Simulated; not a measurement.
# Ca2Ni4, PBE with spin-orbit coupling: a self-consistent calculation at fixed positions

Program: an electronic-structure code (development build), plane waves with its own PAW datasets. The cell is a known structure type with other elements put in, at an estimated volume. It was generated, and needn't be a real material.

## Input

Lengths are in Å, energies in eV and positions fractional. Keys for the starting density, mixing and convergence are left out.

```yaml
crystal:
  lattice:
    - [0.0, 3.739483, 3.739483]
    - [3.739483, 0.0, 3.739483]
    - [3.739483, 3.739483, 0.0]
  atoms:
    - { symbol: Ca, position: [0.125, 0.125, 0.125] }
    - { symbol: Ca, position: [0.875, 0.875, 0.875] }
    - { symbol: Ni, position: [0.5, 0.5, 0.5], spin: 2, spin_axis: [0.70711, 0.70711, 0.0] }
    - { symbol: Ni, position: [0.0, 0.5, 0.5], spin: 2, spin_axis: [0.70711, 0.70711, 0.0] }
    - { symbol: Ni, position: [0.5, 0.5, 0.0], spin: 2, spin_axis: [0.70711, 0.70711, 0.0] }
    - { symbol: Ni, position: [0.5, 0.0, 0.5], spin: 2, spin_axis: [0.70711, 0.70711, 0.0] }
kpoints:
  mp_grid: { grid: [4, 4, 4], shift: [0.0, 0.0, 0.0] }
magnetization:
  noncollinear: true
  spin_orbit: true
scf:
  occupations: { method: cold, width: 0.0712 }
hamiltonian:
  pseudopotentials: { kind: paw_fr }
  xc: pbe
basis:
  ecutwfc: 420
```

## Result

- Free energy: -26994.8190 eV per cell, -4499.1365 eV per atom (its zero depends on the PAW datasets)
- Energy extrapolated to zero smearing: -26994.8188 eV per cell
- Valence electrons: 92
- k-points at the start of the run: 18
- Spin: spinor wavefunctions, with every site's spin moment under 0.01 μB

Electrons near each atom are the smooth valence density's integral over a sphere (radii in Å: Ca 1.40, Ni 1.38). The spheres may overlap, only waves up to 11 Å⁻¹ are summed, and the values aren't ionic charges.

| Atom | Electrons |
|---|---|
| Ca 1 | 8.67 |
| Ca 2 | 8.67 |
| Ni 3 | 17.44 |
| Ni 4 | 17.44 |
| Ni 5 | 17.44 |
| Ni 6 | 17.44 |

Long-wave Fourier components of the smooth valence density, as its integral over the cell times exp(-iG·r), in electrons:

| h k l | d, Å | Re | Im |
|---|---|---|---|
| 0 0 1 | 4.318 | -21.0 | 0.00 |
| 0 1 0 | 4.318 | -21.0 | 0.00 |
| 1 0 0 | 4.318 | -21.0 | 0.00 |
| 1 1 1 | 4.318 | 21.0 | 0.00 |
| 0 1 -1 | 2.644 | 9.96 | 0.00 |
| 1 0 -1 | 2.644 | 9.96 | 0.00 |
| 1 1 2 | 2.644 | -9.96 | 0.00 |
| 1 2 1 | 2.644 | -9.96 | 0.00 |
| 1 -1 0 | 2.644 | 9.96 | 0.00 |
| 2 1 1 | 2.644 | -9.96 | 0.00 |
| 0 1 2 | 2.255 | -29.0 | 0.00 |
| 0 2 1 | 2.255 | -29.0 | 0.00 |
| 1 0 2 | 2.255 | -29.0 | 0.00 |
| 1 2 2 | 2.255 | -29.0 | 0.00 |

This state isn't known to be the ground state.
